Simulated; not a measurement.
# CaAl2Sb2, r2SCAN: a self-consistent calculation at fixed positions

Program: an electronic-structure code (development build), plane waves with its own PAW datasets. The cell is a known structure type with other elements put in, then strained and with its atoms displaced. It was generated, and needn't be a real material.

## Input

Lengths are in Å, energies in eV and positions fractional. Keys for the starting density, mixing and convergence are left out.

```yaml
crystal:
  lattice:
    - [2.203628, 3.827746, -0.009912]
    - [-2.227426, 3.841486, -0.010638]
    - [0.001256, -0.020527, 7.654643]
  atoms:
    - { symbol: Ca, position: [0.065052, 0.956279, 0.994824] }
    - { symbol: Al, position: [0.348689, 0.369551, 0.64722] }
    - { symbol: Al, position: [0.675886, 0.667529, 0.362356] }
    - { symbol: Sb, position: [0.335591, 0.332913, 0.268732] }
    - { symbol: Sb, position: [0.6287, 0.673688, 0.731893] }
kpoints:
  mp_grid: { grid: [5, 5, 3], shift: [0.5, 0.0, 0.5] }
magnetization:
  spin_polarized: false
scf:
  occupations: { method: fermi_dirac, width: 0.0544 }
  lower_state_search: "off"
hamiltonian:
  pseudopotentials: { kind: paw }
  xc: r2scan
basis:
  ecutwfc: 500
```

## Result

- Free energy: -15901.1211 eV per cell, -3180.2242 eV per atom (its zero depends on the PAW datasets)
- Energy extrapolated to zero smearing: -15901.1083 eV per cell
- Valence electrons: 46
- k-points at the start of the run: 38
- Spin: not polarised

Electrons near each atom are the smooth valence density's integral over a sphere (radii in Å: Ca 1.40, Al 1.40, Sb 1.40). The spheres may overlap, only waves up to 11 Å⁻¹ are summed, and the values aren't ionic charges.

| Atom | Electrons |
|---|---|
| Ca 1 | 8.41 |
| Al 2 | 2.17 |
| Al 3 | 2.06 |
| Sb 4 | 13.32 |
| Sb 5 | 13.41 |

Long-wave Fourier components of the smooth valence density, as its integral over the cell times exp(-iG·r), in electrons:

| h k l | d, Å | Re | Im |
|---|---|---|---|
| 0 0 1 | 7.655 | 2.75 | 0.40 |
| 0 1 0 | 3.847 | -5.08 | 2.18 |
| 1 1 0 | 3.834 | -2.83 | -1.54 |
| 0 0 2 | 3.827 | -14.6 | 0.54 |
| 1 0 0 | 3.826 | -7.77 | -4.05 |
| 0 1 -1 | 3.441 | 24.0 | 1.21 |
| 1 1 -1 | 3.436 | -9.42 | -2.88 |
| 0 1 1 | 3.433 | -8.76 | 2.00 |
| 1 0 -1 | 3.426 | 21.8 | -0.69 |
| 1 1 1 | 3.421 | 24.1 | 1.26 |
| 1 0 1 | 3.419 | -6.94 | -4.03 |
| 0 1 -2 | 2.717 | 9.84 | 0.91 |
| 1 1 -2 | 2.716 | 14.4 | 0.01 |
| 1 0 -2 | 2.709 | 11.6 | -1.52 |

This state isn't known to be the ground state.
